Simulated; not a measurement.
# N2Nd2, a composed functional: a self-consistent calculation at fixed positions

Program: an electronic-structure code (development build), plane waves with its own PAW datasets. The cell is a known structure type with other elements put in, at an estimated volume. It was generated, and needn't be a real material.

## Input

Lengths are in Å, energies in eV and positions fractional. Keys for the starting density, mixing and convergence are left out.

```yaml
crystal:
  lattice:
    - [0.0, 2.558754, 2.558754]
    - [5.117508, 0.0, 5.117508]
    - [2.558754, 2.558754, 0.0]
  atoms:
    - { symbol: "N", position: [0.0, 0.0, 0.0], spin: 0.0 }
    - { symbol: "N", position: [0.0, 0.5, 0.0], spin: 0.0 }
    - { symbol: Nd, position: [0.5, 0.25, 0.5], spin: 3.0 }
    - { symbol: Nd, position: [0.5, 0.75, 0.5], spin: 3.0 }
kpoints:
  mp_grid: { grid: [6, 3, 6], shift: [0.0, 0.0, 0.0] }
magnetization:
  spin_polarized: true
scf:
  occupations: { method: fermi_dirac, width: 0.0858 }
hamiltonian:
  pseudopotentials: { kind: paw }
  xc: { exchange: r2scan, correlation: pbe }
basis:
  ecutwfc: 500
```

## Result

- Free energy: -15465.0581 eV per cell, -3866.2645 eV per atom (its zero depends on the PAW datasets)
- Energy extrapolated to zero smearing: -15465.0541 eV per cell
- Valence electrons: 38
- k-points at the start of the run: 56 (the crystal's symmetry wasn't imposed)
- Spin: collinear
- Total spin moment of the cell: about 6.0 μB

Electrons near each atom are the smooth valence density's integral over a sphere (radii in Å: N 1.02, Nd 1.40). The spheres may overlap, only waves up to 11 Å⁻¹ are summed, and the values aren't ionic charges. The spin moments are the program's own, from other spheres that don't overlap.

| Atom | Electrons | Spin moment, μB |
|---|---|---|
| N 1 | 4.82 | -0.13 |
| N 2 | 4.82 | -0.13 |
| Nd 3 | 11.54 | 2.96 |
| Nd 4 | 11.54 | 2.96 |

Long-wave Fourier components of the smooth valence density, as its integral over the cell times exp(-iG·r), in electrons:

| h k l | d, Å | Re | Im |
|---|---|---|---|
| 0 0 1 | 2.955 | -5.85 | 0.00 |
| 0 2 0 | 2.955 | -5.85 | 0.00 |
| 1 0 0 | 2.955 | -5.85 | 0.00 |
| 1 2 1 | 2.955 | -5.85 | 0.00 |
| 0 2 1 | 2.559 | 16.6 | 0.00 |
| 1 0 1 | 2.559 | 16.6 | 0.00 |
| 1 2 0 | 2.559 | 16.6 | 0.00 |
| 0 2 -1 | 1.809 | 7.85 | 0.00 |
| 1 0 -1 | 1.809 | 7.85 | 0.00 |
| 1 2 2 | 1.809 | 7.85 | 0.00 |
| 1 4 1 | 1.809 | 7.85 | 0.00 |
| 1 -2 0 | 1.809 | 7.85 | 0.00 |
| 2 2 1 | 1.809 | 7.85 | 0.00 |
| 0 2 2 | 1.543 | -0.35 | 0.00 |

This state isn't known to be the ground state. An open f shell has many self-consistent states, and a run often ends in a higher one.
